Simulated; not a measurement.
# AuOK3, a composed functional: a self-consistent calculation at fixed positions

Program: an electronic-structure code (development build), plane waves with its own PAW datasets. The cell is a slab in vacuum. It was generated, and needn't be a real material.

## Input

Lengths are in Å, energies in eV and positions fractional. Keys for the starting density, mixing and convergence are left out.

```yaml
crystal:
  lattice:
    - [5.249615, 0.0, 0.0]
    - [-0.037668, 5.209516, 0.0]
    - [0.0, 0.0, 19.77133989]
  atoms:
    - { symbol: Au, position: [0.018346, 0.013828, 0.57008478] }
    - { symbol: O, position: [0.491113, 0.511068, 0.43461762] }
    - { symbol: K, position: [0.500537, 0.459642, 0.56588087] }
    - { symbol: K, position: [0.00022, 0.501333, 0.43210207] }
    - { symbol: K, position: [0.464719, 0.014212, 0.42991522] }
kpoints:
  mp_grid: { grid: [4, 4, 1], shift: [0.0, 0.0, 0.0] }
magnetization:
  spin_polarized: false
scf:
  occupations: { method: fermi_dirac }
  lower_state_search: "off"
hamiltonian:
  pseudopotentials: { kind: paw }
  xc: { exchange: r2scan, correlation: pbesol }
efield:
  axis: 3
  dipole_correction: true
basis:
  ecutwfc: 500
```

## Result

- Free energy: -18385.0340 eV per cell, -3677.0068 eV per atom (its zero depends on the PAW datasets)
- Energy extrapolated to zero smearing: -18385.0334 eV per cell
- Valence electrons: 52
- k-points at the start of the run: 10
- Spin: not polarised

Electrons near each atom are the smooth valence density's integral over a sphere (radii in Å: Au 1.40, O 0.95, K 1.40). The spheres may overlap, only waves up to 11 Å⁻¹ are summed, and the values aren't ionic charges.

| Atom | Electrons |
|---|---|
| Au 1 | 17.78 |
| O 2 | 5.57 |
| K 3 | 7.84 |
| K 4 | 7.87 |
| K 5 | 7.88 |

Long-wave Fourier components of the smooth valence density, as its integral over the cell times exp(-iG·r), in electrons:

| h k l | d, Å | Re | Im |
|---|---|---|---|
| 0 0 1 | 19.771 | -46.7 | 1.76 |
| 0 0 2 | 9.886 | 32.3 | -2.99 |
| 0 0 3 | 6.590 | -13.0 | 3.38 |
| 1 0 0 | 5.250 | 3.17 | -3.76 |
| 0 1 0 | 5.210 | 3.23 | -3.33 |
| 1 0 1 | 5.074 | -2.74 | 9.93 |
| 1 0 -1 | 5.074 | -2.73 | -3.19 |
| 0 1 1 | 5.038 | -1.47 | 9.56 |
| 0 1 -1 | 5.038 | -3.95 | -3.57 |
| 0 0 4 | 4.943 | -6.17 | -2.94 |
| 1 0 2 | 4.636 | 1.59 | -13.7 |
| 1 0 -2 | 4.636 | 1.56 | 9.10 |
| 0 1 2 | 4.609 | -0.84 | -13.5 |
| 0 1 -2 | 4.609 | 3.53 | 9.40 |

This state isn't known to be the ground state.
